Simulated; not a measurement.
# Si4Nd2, PBE: a self-consistent calculation at fixed positions

Program: an electronic-structure code (development build), plane waves with its own PAW datasets. The cell matches entry 1538992 of the Crystallography Open Database, at 1.042 times its volume per atom.

## Input

Lengths are in Å, energies in eV and positions fractional. Keys for the starting density, mixing and convergence are left out.

```yaml
crystal:
  lattice:
    - [-2.08424374, 2.08424374, 6.8748103]
    - [2.08424374, -2.08424374, 6.8748103]
    - [2.08424374, 2.08424374, -6.8748103]
  atoms:
    - { symbol: Si, position: [0.416, 0.416, 0.0], spin: 0.0 }
    - { symbol: Si, position: [0.166, 0.666, 0.5], spin: 0.0 }
    - { symbol: Si, position: [0.334, 0.834, 0.5], spin: 0.0 }
    - { symbol: Si, position: [0.584, 0.584, 0.0], spin: 0.0 }
    - { symbol: Nd, position: [0.0, 0.0, 0.0], spin: 3.0 }
    - { symbol: Nd, position: [0.75, 0.25, 0.5], spin: -3.0 }
kpoints:
  mp_grid: { grid: [5, 5, 6], shift: [0.0, 0.0, 0.5] }
magnetization:
  spin_polarized: true
scf:
  occupations: { method: cold, width: 0.0282 }
hamiltonian:
  pseudopotentials: { kind: paw }
  xc: pbe
basis:
  ecutwfc: 420
```

## Result

- Free energy: -17208.9284 eV per cell, -2868.1547 eV per atom (its zero depends on the PAW datasets)
- Energy extrapolated to zero smearing: -17208.9290 eV per cell
- Valence electrons: 44
- k-points at the start of the run: 75 (the crystal's symmetry wasn't imposed)
- Spin: collinear
- Total spin moment of the cell: about 0.0 μB

Electrons near each atom are the smooth valence density's integral over a sphere (radii in Å: Si 1.40, Nd 1.40). The spheres may overlap, only waves up to 11 Å⁻¹ are summed, and the values aren't ionic charges. The spin moments are the program's own, from other spheres that don't overlap.

| Atom | Electrons | Spin moment, μB |
|---|---|---|
| Si 1 | 3.61 | 0.00 |
| Si 2 | 3.61 | 0.00 |
| Si 3 | 3.61 | 0.00 |
| Si 4 | 3.61 | 0.00 |
| Nd 5 | 11.63 | 3.26 |
| Nd 6 | 11.63 | -3.27 |

Long-wave Fourier components of the smooth valence density, as its integral over the cell times exp(-iG·r), in electrons:

| h k l | d, Å | Re | Im |
|---|---|---|---|
| 0 1 0 | 3.989 | 5.46 | -5.45 |
| 0 1 -1 | 3.989 | 5.45 | 5.45 |
| 1 0 0 | 3.989 | 5.45 | 5.46 |
| 1 0 -1 | 3.989 | 5.45 | -5.45 |
| 2 2 -2 | 3.437 | 12.2 | 0.00 |
| 1 2 -2 | 3.084 | 6.78 | -6.79 |
| 1 2 -1 | 3.084 | 6.78 | 6.78 |
| 2 1 -2 | 3.084 | 6.79 | 6.79 |
| 2 1 -1 | 3.084 | 6.79 | -6.78 |
| 2 0 -1 | 2.709 | 12.9 | 0.01 |
| 0 2 -1 | 2.709 | 12.9 | -0.01 |
| 1 1 0 | 2.709 | 12.9 | 0.01 |
| 1 1 -2 | 2.709 | 12.9 | -0.01 |
| 3 2 -3 | 2.295 | 4.87 | -4.88 |

This state isn't known to be the ground state. An open f shell has many self-consistent states, and a run often ends in a higher one.
